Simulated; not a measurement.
# Sr2ZnN2, PBE: a self-consistent calculation at fixed positions

Program: an electronic-structure code (development build), plane waves with its own PAW datasets. The cell is strained, with displaced atoms. It was generated, and needn't be a real material.

## Input

Lengths are in Å, energies in eV and positions fractional. Keys for the starting density, mixing and convergence are left out.

```yaml
crystal:
  lattice:
    - [-0.003601, 3.915186, 0.002173]
    - [3.920189, -0.003601, 0.004144]
    - [1.951345, 1.952148, -6.598142]
  atoms:
    - { symbol: Sr, position: [0.329762, 0.303931, 0.335543] }
    - { symbol: Sr, position: [0.669332, 0.661349, 0.694447] }
    - { symbol: Zn, position: [0.966173, 0.985057, 0.013875] }
    - { symbol: "N", position: [0.155719, 0.141635, 0.717955] }
    - { symbol: "N", position: [0.865407, 0.857658, 0.286029] }
kpoints:
  mp_grid: { grid: [5, 5, 3], shift: [0.5, 0.5, 0.5] }
magnetization:
  spin_polarized: false
scf:
  occupations: { method: fermi_dirac, width: 0.0217 }
  lower_state_search: "off"
hamiltonian:
  pseudopotentials: { kind: paw }
  xc: pbe
basis:
  ecutwfc: 420
```

## Result

- Free energy: -11178.0818 eV per cell, -2235.6164 eV per atom (its zero depends on the PAW datasets)
- Energy extrapolated to zero smearing: -11178.0818 eV per cell
- Valence electrons: 42
- k-points at the start of the run: 38
- Spin: not polarised

Electrons near each atom are the smooth valence density's integral over a sphere (radii in Å: Sr 1.40, Zn 1.40, N 1.02). The spheres may overlap, only waves up to 11 Å⁻¹ are summed, and the values aren't ionic charges.

| Atom | Electrons |
|---|---|
| Sr 1 | 8.09 |
| Sr 2 | 8.07 |
| Zn 3 | 11.82 |
| N 4 | 4.68 |
| N 5 | 4.75 |

Long-wave Fourier components of the smooth valence density, as the integral over the cell of the density times exp(-iG·r), in electrons:

| h k l | d, Å | Re | Im |
|---|---|---|---|
| 0 0 1 | 6.601 | 1.81 | -0.26 |
| 0 1 0 | 3.760 | 9.50 | 0.32 |
| 0 1 1 | 3.756 | 7.22 | -0.08 |
| 1 0 0 | 3.755 | 8.57 | 1.61 |
| 1 0 1 | 3.752 | 7.81 | 1.39 |
| 0 0 2 | 3.301 | -4.96 | -0.13 |
| 0 1 -1 | 2.930 | 10.9 | 3.24 |
| 1 0 -1 | 2.927 | 10.7 | 3.65 |
| 0 1 2 | 2.924 | 10.9 | -1.23 |
| 1 0 2 | 2.924 | 11.0 | -0.78 |
| 1 -1 0 | 2.773 | 22.7 | -0.37 |
| 1 1 1 | 2.768 | 22.4 | 1.40 |
| 1 -1 1 | 2.557 | 2.86 | 1.03 |
| 1 -1 -1 | 2.556 | 3.15 | 1.67 |

This state isn't known to be the ground state.
